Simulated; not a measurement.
# Hf2Ru4, a composed functional: a self-consistent calculation at fixed positions

Program: an electronic-structure code (development build), plane waves with its own PAW datasets. The cell is a known structure type with other elements put in, at an estimated volume. It was generated, and needn't be a real material.

## Input

Lengths are in Å, energies in eV and positions fractional. Keys for the starting density, mixing and convergence are left out.

```yaml
crystal:
  lattice:
    - [0.0, 3.552103, 3.552103]
    - [3.552103, 0.0, 3.552103]
    - [3.552103, 3.552103, 0.0]
  atoms:
    - { symbol: Hf, position: [0.0, 0.0, 0.0] }
    - { symbol: Hf, position: [0.25, 0.25, 0.25] }
    - { symbol: Ru, position: [0.625, 0.625, 0.625] }
    - { symbol: Ru, position: [0.125, 0.625, 0.625] }
    - { symbol: Ru, position: [0.625, 0.625, 0.125] }
    - { symbol: Ru, position: [0.625, 0.125, 0.625] }
kpoints:
  mp_grid: { grid: [5, 5, 5], shift: [0.0, 0.0, 0.0] }
magnetization:
  spin_polarized: false
scf:
  occupations: { method: fermi_dirac }
  lower_state_search: "off"
hamiltonian:
  pseudopotentials: { kind: paw }
  xc: { exchange: r2scan, correlation: pbe }
basis:
  ecutwfc: 500
```

## Result

- Free energy: -55023.8907 eV per cell, -9170.6484 eV per atom (its zero depends on the PAW datasets)
- Energy extrapolated to zero smearing: -55023.7907 eV per cell
- Valence electrons: 116
- k-points at the start of the run: 10
- Spin: not polarised

Electrons near each atom are the smooth valence density's integral over a sphere (radii in Å: Hf 1.40, Ru 1.40). The spheres may overlap, only waves up to 11 Å⁻¹ are summed, and the values aren't ionic charges.

| Atom | Electrons |
|---|---|
| Hf 1 | 24.12 |
| Hf 2 | 24.12 |
| Ru 3 | 15.72 |
| Ru 4 | 15.72 |
| Ru 5 | 15.72 |
| Ru 6 | 15.72 |

Long-wave Fourier components of the smooth valence density, as its integral over the cell times exp(-iG·r), in electrons:

| h k l | d, Å | Re | Im |
|---|---|---|---|
| 0 0 1 | 4.102 | 3.48 | -3.48 |
| 0 1 0 | 4.102 | 3.48 | -3.48 |
| 1 0 0 | 4.102 | 3.48 | -3.48 |
| 1 1 1 | 4.102 | 3.48 | 3.48 |
| 0 1 -1 | 2.512 | 30.3 | 0.00 |
| 1 0 -1 | 2.512 | 30.3 | 0.00 |
| 1 1 2 | 2.512 | 30.3 | 0.00 |
| 1 2 1 | 2.512 | 30.3 | 0.00 |
| 1 -1 0 | 2.512 | 30.3 | 0.00 |
| 2 1 1 | 2.512 | 30.3 | 0.00 |
| 1 2 2 | 2.142 | 22.2 | -22.2 |
| 2 1 2 | 2.142 | 22.2 | -22.2 |
| 0 1 2 | 2.142 | 22.2 | 22.2 |
| 0 2 1 | 2.142 | 22.2 | 22.2 |

This state isn't known to be the ground state.
